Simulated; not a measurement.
# Tb4As4, PBE: a self-consistent calculation at fixed positions

Program: an electronic-structure code (development build), plane waves with its own PAW datasets. The cell is strained, with displaced atoms. It was generated, and needn't be a real material.

## Input

Lengths are in Å, energies in eV and positions fractional. Keys for the starting density, mixing and convergence are left out.

```yaml
crystal:
  lattice:
    - [-2.882482, 5.851506, 2.924953]
    - [2.907013, -2.897602, 5.818136]
    - [2.868213, 2.906655, 0.023926]
  atoms:
    - { symbol: Tb, position: [0.259582, 0.369417, 0.878346] }
    - { symbol: Tb, position: [0.252746, 0.869902, 0.396231] }
    - { symbol: Tb, position: [0.758533, 0.120764, 0.599614] }
    - { symbol: Tb, position: [0.746486, 0.641432, 0.130596] }
    - { symbol: As, position: [0.99335, 0.012682, 0.036882] }
    - { symbol: As, position: [0.991057, 0.487199, 0.489021] }
    - { symbol: As, position: [0.50666, 0.753131, 0.755072] }
    - { symbol: As, position: [0.482362, 0.241662, 0.27623] }
kpoints:
  mp_grid: { grid: [3, 3, 5], shift: [0.0, 0.0, 0.0] }
magnetization:
  spin_polarized: true
scf:
  occupations: { method: fermi_dirac }
hamiltonian:
  pseudopotentials: { kind: paw }
  xc: pbe
basis:
  ecutwfc: 420
```

## Result

- Free energy: -59211.0703 eV per cell, -7401.3838 eV per atom (its zero depends on the PAW datasets)
- Energy extrapolated to zero smearing: -59210.7810 eV per cell
- Valence electrons: 136
- k-points at the start of the run: 23
- Spin: collinear
- Total spin moment of the cell: about 11.9 μB

Electrons near each atom are the smooth valence density's integral over a sphere (radii in Å: Tb 1.40, As 1.40). The spheres may overlap, only waves up to 11 Å⁻¹ are summed, and the values aren't ionic charges. The spin moments are the program's own, from other spheres that don't overlap.

| Atom | Electrons | Spin moment, μB |
|---|---|---|
| Tb 1 | 16.76 | -5.87 |
| Tb 2 | 16.72 | 5.87 |
| Tb 3 | 16.80 | 5.87 |
| Tb 4 | 16.73 | 5.87 |
| As 5 | 14.32 | -0.01 |
| As 6 | 14.20 | -0.01 |
| As 7 | 14.30 | -0.01 |
| As 8 | 14.25 | -0.01 |

Long-wave Fourier components of the smooth valence density, as its integral over the cell times exp(-iG·r), in electrons:

| h k l | d, Å | Re | Im |
|---|---|---|---|
| 0 1 0 | 7.014 | 2.65 | -0.77 |
| 1 0 0 | 6.714 | -0.70 | 0.42 |
| 1 -1 0 | 5.330 | 3.67 | 3.72 |
| 1 1 0 | 4.480 | -2.82 | -1.30 |
| 1 0 1 | 3.926 | 1.61 | -4.23 |
| 0 0 1 | 3.887 | -4.62 | -4.20 |
| 0 2 0 | 3.507 | -3.90 | -0.48 |
| 1 -1 1 | 3.494 | 6.00 | 0.85 |
| 0 1 1 | 3.481 | -2.30 | -0.21 |
| 1 1 1 | 3.361 | -6.78 | 0.14 |
| 2 0 0 | 3.357 | -6.64 | 6.36 |
| 1 -2 0 | 3.354 | -6.13 | 2.23 |
| 0 1 -1 | 3.324 | -6.40 | 4.00 |
| 2 -1 0 | 3.254 | -5.93 | 3.01 |

This state isn't known to be the ground state. An open f shell has many self-consistent states, and a run often ends in a higher one.
